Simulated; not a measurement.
# Ca2I4O8, r2SCAN: a self-consistent calculation at fixed positions

Program: an electronic-structure code (development build), plane waves with its own PAW datasets. The cell is a known structure type with other elements put in, then strained and with its atoms displaced. It was generated, and needn't be a real material.

## Input

Lengths are in Å, energies in eV and positions fractional. Keys for the starting density, mixing and convergence are left out.

```yaml
crystal:
  lattice:
    - [7.079238, -0.038159, 0.00242]
    - [-2.434277, 6.416397, 0.013218]
    - [-0.552734, -1.516711, 9.11141]
  atoms:
    - { symbol: Ca, position: [0.118061, 0.979408, 0.259017] }
    - { symbol: Ca, position: [0.882794, 0.01362, 0.738967] }
    - { symbol: I, position: [0.289814, 0.723176, 0.0503] }
    - { symbol: I, position: [0.704378, 0.276119, 0.950777] }
    - { symbol: I, position: [0.754694, 0.765345, 0.412568] }
    - { symbol: I, position: [0.247273, 0.236494, 0.583975] }
    - { symbol: O, position: [0.817102, 0.814567, 0.048054] }
    - { symbol: O, position: [0.185899, 0.187511, 0.955554] }
    - { symbol: O, position: [0.983853, 0.292498, 0.275942] }
    - { symbol: O, position: [0.027876, 0.711776, 0.733728] }
    - { symbol: O, position: [0.473799, 0.247539, 0.267621] }
    - { symbol: O, position: [0.517986, 0.758982, 0.733676] }
    - { symbol: O, position: [0.254911, 0.75637, 0.417978] }
    - { symbol: O, position: [0.752201, 0.243129, 0.584086] }
kpoints:
  mp_grid: { grid: [3, 3, 2], shift: [0.5, 0.0, 0.0] }
magnetization:
  spin_polarized: false
scf:
  occupations: { method: fermi_dirac }
  lower_state_search: "off"
hamiltonian:
  pseudopotentials: { kind: paw }
  xc: r2scan
basis:
  ecutwfc: 500
```

## Result

- Free energy: -38265.7040 eV per cell, -2733.2646 eV per atom (its zero depends on the PAW datasets)
- Energy extrapolated to zero smearing: -38264.9849 eV per cell
- Valence electrons: 136
- k-points at the start of the run: 10
- Spin: not polarised

Electrons near each atom are the smooth valence density's integral over a sphere (radii in Å: Ca 1.40, I 1.40, O 0.95). The spheres may overlap, only waves up to 11 Å⁻¹ are summed, and the values aren't ionic charges.

| Atom | Electrons |
|---|---|
| Ca 1 | 8.34 |
| Ca 2 | 8.32 |
| I 3 | 14.77 |
| I 4 | 14.77 |
| I 5 | 14.86 |
| I 6 | 14.85 |
| O 7 | 5.20 |
| O 8 | 5.19 |
| O 9 | 5.16 |
| O 10 | 5.16 |
| O 11 | 5.19 |
| O 12 | 5.18 |
| O 13 | 5.16 |
| O 14 | 5.16 |

Long-wave Fourier components of the smooth valence density, as its integral over the cell times exp(-iG·r), in electrons:

| h k l | d, Å | Re | Im |
|---|---|---|---|
| 0 0 1 | 9.115 | 0.01 | -0.42 |
| 1 0 0 | 6.562 | 9.62 | -0.93 |
| 0 1 0 | 6.318 | 16.6 | 0.34 |
| 1 -1 0 | 5.738 | 10.1 | -0.31 |
| 0 1 -1 | 5.639 | -15.1 | 0.14 |
| 1 0 -1 | 5.639 | 2.65 | 0.21 |
| 1 0 1 | 5.059 | -11.0 | -0.22 |
| 1 -1 1 | 4.965 | -34.9 | -1.73 |
| 0 1 1 | 4.838 | 7.28 | 0.61 |
| 1 -1 -1 | 4.755 | -18.7 | -0.17 |
| 0 0 2 | 4.558 | 12.9 | 0.38 |
| 0 1 -2 | 4.019 | -3.65 | -0.76 |
| 1 0 -2 | 3.961 | 9.07 | -0.03 |
| 1 1 0 | 3.887 | 11.0 | 0.94 |

This state isn't known to be the ground state.
